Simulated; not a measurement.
# F6CoSn, PBE +U: a self-consistent calculation at fixed positions

Program: an electronic-structure code (development build), plane waves with its own PAW datasets. The cell is strained, with displaced atoms. It was generated, and needn't be a real material.

## Input

Lengths are in Å, energies in eV and positions fractional. Keys for the starting density, mixing and convergence are left out.

```yaml
crystal:
  lattice:
    - [5.230166, -0.004681, 0.001595]
    - [-2.619137, 4.536138, -0.00171]
    - [0.004124, -3.023468, 4.670778]
  atoms:
    - { symbol: F, position: [0.426844, 0.24443, 0.250889] }
    - { symbol: F, position: [0.980982, 0.396402, 0.231535] }
    - { symbol: F, position: [0.835329, 0.837251, 0.245799] }
    - { symbol: F, position: [0.562883, 0.752884, 0.772903] }
    - { symbol: F, position: [0.977676, 0.547898, 0.747283] }
    - { symbol: F, position: [0.184326, 0.141833, 0.750642] }
    - { symbol: Co, position: [0.497481, 0.991573, 0.512998] }
    - { symbol: Sn, position: [0.008366, 0.013434, 0.019656] }
kpoints:
  mp_grid: { grid: [4, 5, 4], shift: [0.5, 0.0, 0.0] }
magnetization:
  spin_polarized: true
scf:
  occupations: { method: methfessel_paxton, width: 0.0121 }
hamiltonian:
  pseudopotentials: { kind: paw }
  xc: pbe
  hubbard: { projectors: atomic, sites: [{ species: Co, l: d, u_eff: 1.47 }] }
basis:
  ecutwfc: 420
```

## Result

- Free energy: -15998.3443 eV per cell, -1999.7930 eV per atom (its zero depends on the PAW datasets)
- Energy extrapolated to zero smearing: -15998.3443 eV per cell
- Valence electrons: 73
- k-points at the start of the run: 40
- Spin: collinear
- Total spin moment of the cell: about 3.0 μB

Electrons near each atom are the smooth valence density's integral over a sphere (radii in Å: F 0.96, Co 1.39, Sn 1.40). The spheres may overlap, only waves up to 11 Å⁻¹ are summed, and the values aren't ionic charges. The spin moments are the program's own, from other spheres that don't overlap.

| Atom | Electrons | Spin moment, μB |
|---|---|---|
| F 1 | 6.71 | 0.02 |
| F 2 | 6.75 | 0.01 |
| F 3 | 6.75 | 0.01 |
| F 4 | 6.67 | 0.03 |
| F 5 | 6.66 | 0.03 |
| F 6 | 6.70 | 0.03 |
| Co 7 | 15.30 | 2.71 |
| Sn 8 | 13.13 | 0.00 |

Eigenvalues of the Hubbard occupation matrices (spin up; spin down):

- Co 7 3d: 1.00 1.00 1.00 1.00 1.00; 0.03 0.11 0.11 1.00 1.00

Long-wave Fourier components of the smooth valence density, as the integral over the cell of the density times exp(-iG·r), in electrons:

| h k l | d, Å | Re | Im |
|---|---|---|---|
| 0 0 1 | 4.670 | -2.19 | -0.09 |
| 0 1 -1 | 4.314 | 3.78 | -0.41 |
| 1 -1 0 | 4.313 | 2.22 | -0.14 |
| 1 0 0 | 4.308 | 2.82 | 0.19 |
| 1 -1 1 | 3.808 | 18.9 | -2.04 |
| 0 1 0 | 3.805 | 19.5 | -1.50 |
| 1 0 -1 | 3.802 | 17.0 | 3.28 |
| 0 1 -2 | 2.772 | 23.6 | 4.10 |
| 1 -1 -1 | 2.771 | 22.5 | 3.48 |
| 1 0 1 | 2.771 | 24.0 | -2.31 |
| 1 -2 1 | 2.619 | 7.80 | 0.26 |
| 2 -1 0 | 2.615 | 5.62 | -2.17 |
| 1 1 -1 | 2.615 | 4.15 | 1.57 |
| 1 -1 2 | 2.384 | -9.72 | 3.12 |

This state isn't known to be the ground state.
